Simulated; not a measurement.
# Mn4O8Ti2, PBE +U: a self-consistent calculation at fixed positions

Program: an electronic-structure code (development build), plane waves with its own PAW datasets. The cell is a known structure type with other elements put in, at an estimated volume. It was generated, and needn't be a real material.

## Input

Lengths are in Å, energies in eV and positions fractional. Keys for the starting density, mixing and convergence are left out.

```yaml
crystal:
  lattice:
    - [0.0, 4.29230706, 4.29230706]
    - [4.29230706, 0.0, 4.29230706]
    - [4.29230706, 4.29230706, 0.0]
  atoms:
    - { symbol: Mn, position: [0.625, 0.625, 0.625], spin: 4.5 }
    - { symbol: Mn, position: [0.125, 0.625, 0.625], spin: -4.5 }
    - { symbol: Mn, position: [0.625, 0.625, 0.125], spin: 4.5 }
    - { symbol: Mn, position: [0.625, 0.125, 0.625], spin: -4.5 }
    - { symbol: O, position: [0.38, 0.38, 0.38] }
    - { symbol: O, position: [0.39, 0.87, 0.87] }
    - { symbol: O, position: [0.38, 0.38, 0.86] }
    - { symbol: O, position: [0.87, 0.39, 0.87] }
    - { symbol: O, position: [0.86, 0.38, 0.38] }
    - { symbol: O, position: [0.87, 0.87, 0.87] }
    - { symbol: O, position: [0.38, 0.86, 0.38] }
    - { symbol: O, position: [0.87, 0.87, 0.39] }
    - { symbol: Ti, position: [0.0, 0.0, 0.0], spin: 1.0 }
    - { symbol: Ti, position: [0.25, 0.25, 0.25], spin: -1.0 }
kpoints:
  mp_grid: { grid: [4, 4, 4], shift: [0.0, 0.0, 0.0] }
magnetization:
  spin_polarized: true
scf:
  occupations: { method: methfessel_paxton, width: 0.0115 }
hamiltonian:
  pseudopotentials: { kind: paw }
  xc: pbe
  hubbard:
    projectors: all-electron-ortho-atomic
    sites:
      - { species: Mn, l: d, u_eff: 6.62 }
      - { species: Ti, l: d, u_eff: 5.17 }
basis:
  ecutwfc: 420
```

## Result

- Free energy: -25128.3744 eV per cell, -1794.8839 eV per atom (its zero depends on the PAW datasets)
- Energy extrapolated to zero smearing: -25128.3744 eV per cell
- Valence electrons: 132
- k-points at the start of the run: 18
- Spin: collinear
- Total spin moment of the cell: about 0.0 μB

Electrons near each atom are the smooth valence density's integral over a sphere (radii in Å: Mn 1.40, O 0.95, Ti 1.40). The spheres may overlap, only waves up to 11 Å⁻¹ are summed, and the values aren't ionic charges. The spin moments are the program's own, from other spheres that don't overlap.

| Atom | Electrons | Spin moment, μB |
|---|---|---|
| Mn 1 | 14.48 | 4.16 |
| Mn 2 | 14.48 | -4.16 |
| Mn 3 | 14.48 | 4.16 |
| Mn 4 | 14.48 | -4.16 |
| O 5 | 5.77 | -0.01 |
| O 6 | 5.77 | 0.01 |
| O 7 | 5.77 | -0.01 |
| O 8 | 5.77 | 0.01 |
| O 9 | 5.77 | 0.01 |
| O 10 | 5.77 | -0.01 |
| O 11 | 5.77 | 0.01 |
| O 12 | 5.77 | -0.01 |
| Ti 13 | 11.44 | 0.00 |
| Ti 14 | 11.44 | 0.00 |

Long-wave Fourier components of the smooth valence density, as its integral over the cell times exp(-iG·r), in electrons:

| h k l | d, Å | Re | Im |
|---|---|---|---|
| 0 0 1 | 4.956 | -10.0 | 10.0 |
| 0 1 0 | 4.956 | -10.0 | 10.0 |
| 1 0 0 | 4.956 | -10.0 | 10.0 |
| 1 1 1 | 4.956 | -10.0 | -10.0 |
| 0 1 -1 | 3.035 | 14.3 | 0.00 |
| 1 0 -1 | 3.035 | 14.3 | 0.00 |
| 1 1 2 | 3.035 | 14.4 | 0.00 |
| 1 2 1 | 3.035 | 14.3 | 0.00 |
| 1 -1 0 | 3.035 | 14.4 | 0.00 |
| 2 1 1 | 3.035 | 14.3 | 0.00 |
| 0 1 2 | 2.588 | 19.3 | 19.3 |
| 0 2 1 | 2.588 | 19.3 | 19.3 |
| 1 0 2 | 2.588 | 19.3 | 19.3 |
| 1 1 -1 | 2.588 | 19.3 | -19.3 |

This state isn't known to be the ground state.
